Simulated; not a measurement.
# Sr4O6Br2Mn2, PBE: a self-consistent calculation at fixed positions

Program: an electronic-structure code (development build), plane waves with its own PAW datasets. The cell is a known structure type with other elements put in, then strained and with its atoms displaced. It was generated, and needn't be a real material.

## Input

Lengths are in Å, energies in eV and positions fractional. Keys for the starting density, mixing and convergence are left out.

```yaml
crystal:
  lattice:
    - [4.047524, 0.061144, 0.091503]
    - [0.061144, 4.155772, -0.045494]
    - [0.351017, -0.174522, 15.023576]
  atoms:
    - { symbol: Sr, position: [0.233951, 0.229692, 0.355454] }
    - { symbol: Sr, position: [0.746095, 0.73377, 0.647473] }
    - { symbol: O, position: [0.782636, 0.239759, 0.242727] }
    - { symbol: O, position: [0.24944, 0.748057, 0.220912] }
    - { symbol: O, position: [0.270271, 0.729129, 0.777619] }
    - { symbol: O, position: [0.744808, 0.26865, 0.76548] }
    - { symbol: Br, position: [0.784185, 0.759108, 0.425933] }
    - { symbol: Br, position: [0.23186, 0.220069, 0.582748] }
    - { symbol: O, position: [0.74309, 0.750001, 0.078641] }
    - { symbol: O, position: [0.324302, 0.212174, 0.928885] }
    - { symbol: Sr, position: [0.247003, 0.239631, 0.090781] }
    - { symbol: Sr, position: [0.710578, 0.730529, 0.909855] }
    - { symbol: Mn, position: [0.688195, 0.730107, 0.211294] }
    - { symbol: Mn, position: [0.231763, 0.304307, 0.779687] }
kpoints:
  mp_grid: { grid: [5, 4, 2], shift: [0.5, 0.5, 0.5] }
magnetization:
  spin_polarized: false
scf:
  occupations: { method: fermi_dirac }
  lower_state_search: "off"
hamiltonian:
  pseudopotentials: { kind: paw }
  xc: pbe
basis:
  ecutwfc: 420
```

## Result

- Free energy: -30957.0781 eV per cell, -2211.2199 eV per atom (its zero depends on the PAW datasets)
- Energy extrapolated to zero smearing: -30956.8371 eV per cell
- Valence electrons: 120
- k-points at the start of the run: 20
- Spin: not polarised

Electrons near each atom are the smooth valence density's integral over a sphere (radii in Å: Sr 1.40, O 0.95, Br 1.40, Mn 1.40). The spheres may overlap, only waves up to 11 Å⁻¹ are summed, and the values aren't ionic charges.

| Atom | Electrons |
|---|---|
| Sr 1 | 8.05 |
| Sr 2 | 8.05 |
| O 3 | 5.55 |
| O 4 | 5.63 |
| O 5 | 5.63 |
| O 6 | 5.58 |
| Br 7 | 6.19 |
| Br 8 | 6.19 |
| O 9 | 5.56 |
| O 10 | 5.53 |
| Sr 11 | 8.01 |
| Sr 12 | 8.02 |
| Mn 13 | 14.88 |
| Mn 14 | 14.84 |

Long-wave Fourier components of the smooth valence density, as its integral over the cell times exp(-iG·r), in electrons:

| h k l | d, Å | Re | Im |
|---|---|---|---|
| 0 0 1 | 15.009 | 12.5 | 0.32 |
| 0 0 2 | 7.504 | -31.4 | -1.54 |
| 0 0 3 | 5.003 | -11.2 | -1.55 |
| 0 1 0 | 4.154 | -4.40 | 0.66 |
| 1 0 0 | 4.043 | -5.00 | -0.48 |
| 0 1 -1 | 4.027 | -16.3 | 6.71 |
| 0 1 1 | 3.979 | 13.3 | -3.18 |
| 1 0 1 | 3.950 | 8.40 | 0.80 |
| 1 0 -1 | 3.859 | -20.2 | -1.61 |
| 0 0 4 | 3.752 | 8.58 | 1.99 |
| 0 1 -2 | 3.671 | -5.23 | 0.80 |
| 1 0 2 | 3.630 | 11.4 | 0.92 |
| 0 1 2 | 3.598 | 18.9 | 0.19 |
| 1 0 -2 | 3.492 | -9.72 | 0.53 |

This state isn't known to be the ground state.
